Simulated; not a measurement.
# F12Ti2K4, PBE: a self-consistent calculation at fixed positions

Program: an electronic-structure code (development build), plane waves with its own PAW datasets. The cell is a slab in vacuum. It was generated, and needn't be a real material.

## Input

Lengths are in Å, energies in eV and positions fractional. Keys for the starting density, mixing and convergence are left out.

```yaml
crystal:
  lattice:
    - [5.659706, 0.0, 0.0]
    - [0.015636, 4.600887, 0.0]
    - [0.0, 0.0, 25.14907157]
  atoms:
    - { symbol: F, position: [0.524308, 0.246962, 0.43045216] }
    - { symbol: F, position: [0.031657, 0.236608, 0.62726352] }
    - { symbol: F, position: [0.989135, 0.278893, 0.435933] }
    - { symbol: F, position: [0.508187, 0.229672, 0.62463911] }
    - { symbol: F, position: [0.751452, 0.241686, 0.34001029] }
    - { symbol: F, position: [0.276332, 0.22568, 0.53487275] }
    - { symbol: F, position: [0.97212, 0.742086, 0.37651382] }
    - { symbol: F, position: [0.492248, 0.766457, 0.56028878] }
    - { symbol: F, position: [0.745321, 0.773018, 0.46184696] }
    - { symbol: F, position: [0.280451, 0.74107, 0.65207275] }
    - { symbol: F, position: [0.552924, 0.737475, 0.37367791] }
    - { symbol: F, position: [0.061621, 0.755436, 0.56183969] }
    - { symbol: Ti, position: [0.761729, 0.98232, 0.40112316], spin: 1.0 }
    - { symbol: Ti, position: [0.287942, 0.994765, 0.5960231], spin: 1.0 }
    - { symbol: K, position: [0.265841, 0.693042, 0.46870291] }
    - { symbol: K, position: [0.756388, 0.721752, 0.66201536] }
    - { symbol: K, position: [0.246079, 0.29934, 0.33798464] }
    - { symbol: K, position: [0.748156, 0.322725, 0.53243038] }
kpoints:
  mp_grid: { grid: [3, 4, 1], shift: [0.0, 0.0, 0.0] }
magnetization:
  spin_polarized: true
scf:
  occupations: { method: fermi_dirac }
hamiltonian:
  pseudopotentials: { kind: paw }
  xc: pbe
efield:
  axis: 3
  dipole_correction: true
  amplitude: -0.059
basis:
  ecutwfc: 420
```

## Result

- Free energy: -20873.7857 eV per cell, -1159.6548 eV per atom (its zero depends on the PAW datasets)
- Energy extrapolated to zero smearing: -20873.7857 eV per cell
- Valence electrons: 144
- k-points at the start of the run: 7
- Spin: collinear, with every site's spin moment under 0.01 μB

Electrons near each atom are the smooth valence density's integral over a sphere (radii in Å: F 0.96, Ti 1.40, K 1.40). The spheres may overlap, only waves up to 11 Å⁻¹ are summed, and the values aren't ionic charges.

| Atom | Electrons |
|---|---|
| F 1 | 6.71 |
| F 2 | 6.69 |
| F 3 | 6.69 |
| F 4 | 6.75 |
| F 5 | 6.70 |
| F 6 | 6.73 |
| F 7 | 6.77 |
| F 8 | 6.76 |
| F 9 | 6.75 |
| F 10 | 6.73 |
| F 11 | 6.75 |
| F 12 | 6.72 |
| Ti 13 | 12.73 |
| Ti 14 | 12.70 |
| K 15 | 7.86 |
| K 16 | 7.80 |
| K 17 | 7.80 |
| K 18 | 7.84 |

Long-wave Fourier components of the smooth valence density, as its integral over the cell times exp(-iG·r), in electrons:

| h k l | d, Å | Re | Im |
|---|---|---|---|
| 0 0 1 | 25.149 | -113 | -0.85 |
| 0 0 2 | 12.575 | 42.4 | 0.71 |
| 0 0 3 | 8.383 | 21.1 | 0.25 |
| 0 0 4 | 6.287 | -43.5 | -0.99 |
| 1 0 0 | 5.660 | -4.63 | 1.48 |
| 1 0 1 | 5.522 | 18.7 | -3.09 |
| 1 0 -1 | 5.522 | -10.8 | 2.42 |
| 1 0 2 | 5.161 | -27.0 | 2.28 |
| 1 0 -2 | 5.161 | 22.5 | -6.30 |
| 0 0 5 | 5.030 | 27.4 | 0.99 |
| 1 0 3 | 4.691 | 26.2 | -0.72 |
| 1 0 -3 | 4.691 | -25.4 | 7.51 |
| 0 1 0 | 4.601 | 11.8 | 1.65 |
| 0 1 1 | 4.526 | -17.6 | 0.34 |

This state isn't known to be the ground state.
